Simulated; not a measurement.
# Au2Br6Cs2, r2SCAN: a self-consistent calculation at fixed positions

Program: an electronic-structure code (development build), plane waves with its own PAW datasets. The cell is strained, with displaced atoms. It was generated, and needn't be a real material.

## Input

Lengths are in Å, energies in eV and positions fractional. Keys for the starting density, mixing and convergence are left out.

```yaml
crystal:
  lattice:
    - [0.004577, 7.703494, -0.018064]
    - [7.733229, 0.004577, 0.002401]
    - [3.867153, 3.867198, -5.591443]
  atoms:
    - { symbol: Au, position: [0.011841, 0.045141, 0.987485] }
    - { symbol: Au, position: [0.504048, 0.474695, 0.030502] }
    - { symbol: Br, position: [0.222869, 0.243847, 0.976212] }
    - { symbol: Br, position: [0.216239, 0.787393, 0.975606] }
    - { symbol: Br, position: [0.751833, 0.798303, 0.999718] }
    - { symbol: Br, position: [0.766756, 0.205063, 0.007831] }
    - { symbol: Br, position: [0.654536, 0.656377, 0.623559] }
    - { symbol: Br, position: [0.312037, 0.28209, 0.393755] }
    - { symbol: Cs, position: [0.764363, 0.24687, 0.468041] }
    - { symbol: Cs, position: [0.248059, 0.716681, 0.513288] }
kpoints:
  mp_grid: { grid: [3, 3, 3], shift: [0.0, 0.0, 0.5] }
magnetization:
  spin_polarized: false
scf:
  occupations: { method: fermi_dirac }
  lower_state_search: "off"
hamiltonian:
  pseudopotentials: { kind: paw }
  xc: r2scan
basis:
  ecutwfc: 500
```

## Result

- Free energy: -54463.0089 eV per cell, -5446.3009 eV per atom (its zero depends on the PAW datasets)
- Energy extrapolated to zero smearing: -54463.0072 eV per cell
- Valence electrons: 98
- k-points at the start of the run: 14
- Spin: not polarised

Electrons near each atom are the smooth valence density's integral over a sphere (radii in Å: Au 1.40, Br 1.40, Cs 1.40). The spheres may overlap, only waves up to 11 Å⁻¹ are summed, and the values aren't ionic charges.

| Atom | Electrons |
|---|---|
| Au 1 | 18.20 |
| Au 2 | 18.38 |
| Br 3 | 6.42 |
| Br 4 | 6.09 |
| Br 5 | 6.06 |
| Br 6 | 6.33 |
| Br 7 | 6.27 |
| Br 8 | 6.81 |
| Cs 9 | 6.67 |
| Cs 10 | 6.68 |

Long-wave Fourier components of the smooth valence density, as its integral over the cell times exp(-iG·r), in electrons:

| h k l | d, Å | Re | Im |
|---|---|---|---|
| 0 1 0 | 6.359 | -1.28 | -8.41 |
| 0 1 1 | 6.356 | -0.14 | -3.42 |
| 1 0 1 | 6.355 | 3.78 | 4.16 |
| 1 0 0 | 6.327 | -2.05 | -1.23 |
| 0 0 1 | 5.584 | 33.3 | -0.71 |
| 1 1 1 | 5.461 | 30.3 | -3.30 |
| 1 -1 0 | 5.454 | 30.8 | 3.25 |
| 1 1 2 | 3.910 | 29.5 | -5.21 |
| 1 -1 1 | 3.909 | 29.2 | 0.67 |
| 1 1 0 | 3.898 | 31.0 | -2.87 |
| 1 -1 -1 | 3.894 | 31.1 | 1.53 |
| 0 2 1 | 3.867 | 27.5 | 1.17 |
| 2 0 1 | 3.852 | 28.9 | -6.32 |
| 1 0 2 | 3.358 | 8.83 | 6.80 |

This state isn't known to be the ground state.
